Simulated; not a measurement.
# BaMoP2O8, r2SCAN with spin-orbit coupling: a self-consistent calculation at fixed positions

Program: an electronic-structure code (development build), plane waves with its own PAW datasets. The cell matches entry 1001653 of the Crystallography Open Database, at 1.039 times its volume per atom.

## Input

Lengths are in Å, energies in eV and positions fractional. Keys for the starting density, mixing and convergence are left out.

```yaml
crystal:
  lattice:
    - [4.158655, 2.672003, 0.0]
    - [4.158655, -2.672003, 0.0]
    - [0.659469, 0.0, -7.889685]
  atoms:
    - { symbol: Ba, position: [0.0, 0.0, 0.0] }
    - { symbol: Mo, position: [0.0, 0.0, 0.5] }
    - { symbol: P, position: [0.6294, 0.6294, 0.7101] }
    - { symbol: P, position: [0.3706, 0.3706, 0.2899] }
    - { symbol: O, position: [0.2852, 0.7632, 0.6877] }
    - { symbol: O, position: [0.2368, 0.7148, 0.3123] }
    - { symbol: O, position: [0.7148, 0.2368, 0.3123] }
    - { symbol: O, position: [0.7632, 0.2852, 0.6877] }
    - { symbol: O, position: [0.7652, 0.7652, 0.5608] }
    - { symbol: O, position: [0.2348, 0.2348, 0.4392] }
    - { symbol: O, position: [0.6862, 0.6862, 0.8878] }
    - { symbol: O, position: [0.3138, 0.3138, 0.1122] }
kpoints:
  mp_grid: { grid: [4, 4, 3], shift: [0.5, 0.5, 0.0] }
magnetization:
  noncollinear: true
  spin_orbit: true
scf:
  occupations: { method: fermi_dirac }
hamiltonian:
  pseudopotentials: { kind: paw_fr }
  xc: r2scan
basis:
  ecutwfc: 500
```

## Result

- Free energy: -16988.6543 eV per cell, -1415.7212 eV per atom (its zero depends on the PAW datasets)
- Energy extrapolated to zero smearing: -16988.5324 eV per cell
- Valence electrons: 82
- k-points at the start of the run: 16
- Spin: spinor wavefunctions, with every site's spin moment under 0.01 μB

Electrons near each atom are the smooth valence density's integral over a sphere (radii in Å: Ba 1.40, Mo 1.40, P 1.39, O 0.95). The spheres may overlap, only waves up to 11 Å⁻¹ are summed, and the values aren't ionic charges.

| Atom | Electrons |
|---|---|
| Ba 1 | 7.29 |
| Mo 2 | 12.88 |
| P 3 | 9.41 |
| P 4 | 9.41 |
| O 5 | 5.92 |
| O 6 | 5.92 |
| O 7 | 5.92 |
| O 8 | 5.92 |
| O 9 | 5.93 |
| O 10 | 5.93 |
| O 11 | 5.89 |
| O 12 | 5.89 |

Long-wave Fourier components of the smooth valence density, as its integral over the cell times exp(-iG·r), in electrons:

| h k l | d, Å | Re | Im |
|---|---|---|---|
| 0 0 1 | 7.890 | -17.1 | 0.00 |
| 0 1 0 | 4.491 | 7.47 | 0.00 |
| 1 0 0 | 4.491 | 7.47 | 0.00 |
| 1 1 0 | 4.144 | 17.1 | 0.00 |
| 0 1 1 | 3.981 | -20.6 | 0.00 |
| 1 0 1 | 3.981 | -20.6 | 0.00 |
| 0 0 2 | 3.945 | 4.75 | 0.00 |
| 0 1 -1 | 3.830 | 6.40 | 0.00 |
| 1 0 -1 | 3.830 | 6.40 | 0.00 |
| 1 1 1 | 3.801 | 6.20 | 0.00 |
| 1 1 -1 | 3.549 | -20.9 | 0.00 |
| 0 1 2 | 3.033 | 12.8 | 0.00 |
| 1 0 2 | 3.033 | 12.8 | 0.00 |
| 1 1 2 | 2.984 | -6.11 | 0.00 |

A later search on this cell and these settings reached a state 67 meV per atom lower, so the state above isn't the ground state.
